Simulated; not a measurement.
# Pb2Li2F3RbCa, PBE: a self-consistent calculation at fixed positions

Program: an electronic-structure code (development build), plane waves with its own PAW datasets. The cell is a stack of two films. It was generated, and needn't be a real material.

## Input

Lengths are in Å, energies in eV and positions fractional. Keys for the starting density, mixing and convergence are left out.

```yaml
crystal:
  lattice:
    - [3.827002, -0.019255, -0.04713]
    - [-0.019255, 3.98673, -0.002208]
    - [-0.137088, -0.006423, 11.504162]
  atoms:
    - { symbol: Pb, position: [0.814707, 0.942852, 0.176786] }
    - { symbol: Pb, position: [0.848448, 0.93649, 0.410237] }
    - { symbol: Li, position: [0.374683, 0.433529, 0.051275] }
    - { symbol: Li, position: [0.365182, 0.490522, 0.29779] }
    - { symbol: F, position: [0.02335, 0.391156, 0.854692] }
    - { symbol: F, position: [0.955447, 0.874601, 0.604785] }
    - { symbol: F, position: [0.512887, 0.913798, 0.836079] }
    - { symbol: Rb, position: [0.481917, 0.33837, 0.596858] }
    - { symbol: Ca, position: [0.000149, 0.939527, 0.835156] }
kpoints:
  mp_grid: { grid: [5, 5, 2], shift: [0.5, 0.0, 0.0] }
magnetization:
  spin_polarized: false
scf:
  occupations: { method: fermi_dirac }
  lower_state_search: "off"
hamiltonian:
  pseudopotentials: { kind: paw }
  xc: pbe
basis:
  ecutwfc: 420
```

## Result

- Free energy: -31735.8847 eV per cell, -3526.2094 eV per atom (its zero depends on the PAW datasets)
- Energy extrapolated to zero smearing: -31735.8500 eV per cell
- Valence electrons: 74
- k-points at the start of the run: 26
- Spin: not polarised

Electrons near each atom are the smooth valence density's integral over a sphere (radii in Å: Pb 1.40, Li 1.40, F 0.96, Rb 1.40, Ca 1.40). The spheres may overlap, only waves up to 11 Å⁻¹ are summed, and the values aren't ionic charges.

| Atom | Electrons |
|---|---|
| Pb 1 | 12.13 |
| Pb 2 | 12.16 |
| Li 3 | 2.44 |
| Li 4 | 2.66 |
| F 5 | 6.81 |
| F 6 | 6.72 |
| F 7 | 6.84 |
| Rb 8 | 7.54 |
| Ca 9 | 9.71 |

Long-wave Fourier components of the smooth valence density, as its integral over the cell times exp(-iG·r), in electrons:

| h k l | d, Å | Re | Im |
|---|---|---|---|
| 0 0 1 | 11.502 | -3.23 | 5.87 |
| 0 0 2 | 5.751 | -6.80 | 7.68 |
| 0 1 0 | 3.987 | 22.1 | 7.61 |
| 0 0 3 | 3.834 | -20.1 | 5.79 |
| 1 0 0 | 3.826 | 13.4 | 13.8 |
| 0 1 -1 | 3.768 | -5.07 | 1.02 |
| 0 1 1 | 3.765 | 0.01 | -3.94 |
| 1 0 -1 | 3.657 | -9.17 | -6.07 |
| 1 0 1 | 3.604 | 8.71 | -2.82 |
| 0 1 -2 | 3.278 | -3.12 | -6.90 |
| 0 1 2 | 3.274 | -6.71 | 1.19 |
| 1 0 -2 | 3.222 | -3.17 | -7.73 |
| 1 0 2 | 3.150 | -0.32 | 4.97 |
| 0 0 4 | 2.875 | -23.9 | -8.08 |

This state isn't known to be the ground state.
